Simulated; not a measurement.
# La2Os4, r2SCAN: a self-consistent calculation at fixed positions

Program: an electronic-structure code (development build), plane waves with its own PAW datasets. The cell matches entry 1537657 of the Crystallography Open Database, at 0.985 times its volume per atom.

## Input

Lengths are in Å, energies in eV and positions fractional. Keys for the starting density, mixing and convergence are left out.

```yaml
crystal:
  lattice:
    - [0.0, 3.851619, 3.851619]
    - [3.851619, 0.0, 3.851619]
    - [3.851619, 3.851619, 0.0]
  atoms:
    - { symbol: La, position: [0.0, 0.0, 0.0] }
    - { symbol: La, position: [0.25, 0.25, 0.25] }
    - { symbol: Os, position: [0.625, 0.625, 0.625] }
    - { symbol: Os, position: [0.125, 0.625, 0.625] }
    - { symbol: Os, position: [0.625, 0.625, 0.125] }
    - { symbol: Os, position: [0.625, 0.125, 0.625] }
kpoints:
  mp_grid: { grid: [4, 4, 4], shift: [0.0, 0.0, 0.0] }
magnetization:
  spin_polarized: false
scf:
  occupations: { method: fermi_dirac, width: 0.0332 }
  lower_state_search: "off"
hamiltonian:
  pseudopotentials: { kind: paw }
  xc: r2scan
basis:
  ecutwfc: 500
```

## Result

- Free energy: -58120.0548 eV per cell, -9686.6758 eV per atom (its zero depends on the PAW datasets)
- Energy extrapolated to zero smearing: -58120.0425 eV per cell
- Valence electrons: 86
- k-points at the start of the run: 8
- Spin: not polarised

Electrons near each atom are the smooth valence density's integral over a sphere (radii in Å: La 1.40, Os 1.40). The spheres may overlap, only waves up to 11 Å⁻¹ are summed, and the values aren't ionic charges.

| Atom | Electrons |
|---|---|
| La 1 | 8.40 |
| La 2 | 8.40 |
| Os 3 | 14.94 |
| Os 4 | 14.94 |
| Os 5 | 14.94 |
| Os 6 | 14.94 |

Long-wave Fourier components of the smooth valence density, as its integral over the cell times exp(-iG·r), in electrons:

| h k l | d, Å | Re | Im |
|---|---|---|---|
| 0 1 0 | 4.447 | -10.6 | 10.6 |
| 1 0 0 | 4.447 | -10.6 | 10.6 |
| 1 1 1 | 4.447 | -10.6 | -10.6 |
| 0 0 1 | 4.447 | -10.6 | 10.6 |
| 1 1 2 | 2.724 | 6.48 | 0.00 |
| 1 -1 0 | 2.724 | 6.48 | 0.00 |
| 0 1 -1 | 2.724 | 6.48 | 0.00 |
| 1 0 -1 | 2.724 | 6.48 | 0.00 |
| 1 2 1 | 2.724 | 6.48 | 0.00 |
| 2 1 1 | 2.724 | 6.48 | 0.00 |
| 1 2 2 | 2.323 | 11.6 | -11.6 |
| 1 -1 1 | 2.323 | 11.6 | -11.6 |
| 1 -1 -1 | 2.323 | 11.6 | 11.6 |
| 2 1 2 | 2.323 | 11.6 | -11.6 |

This state isn't known to be the ground state.
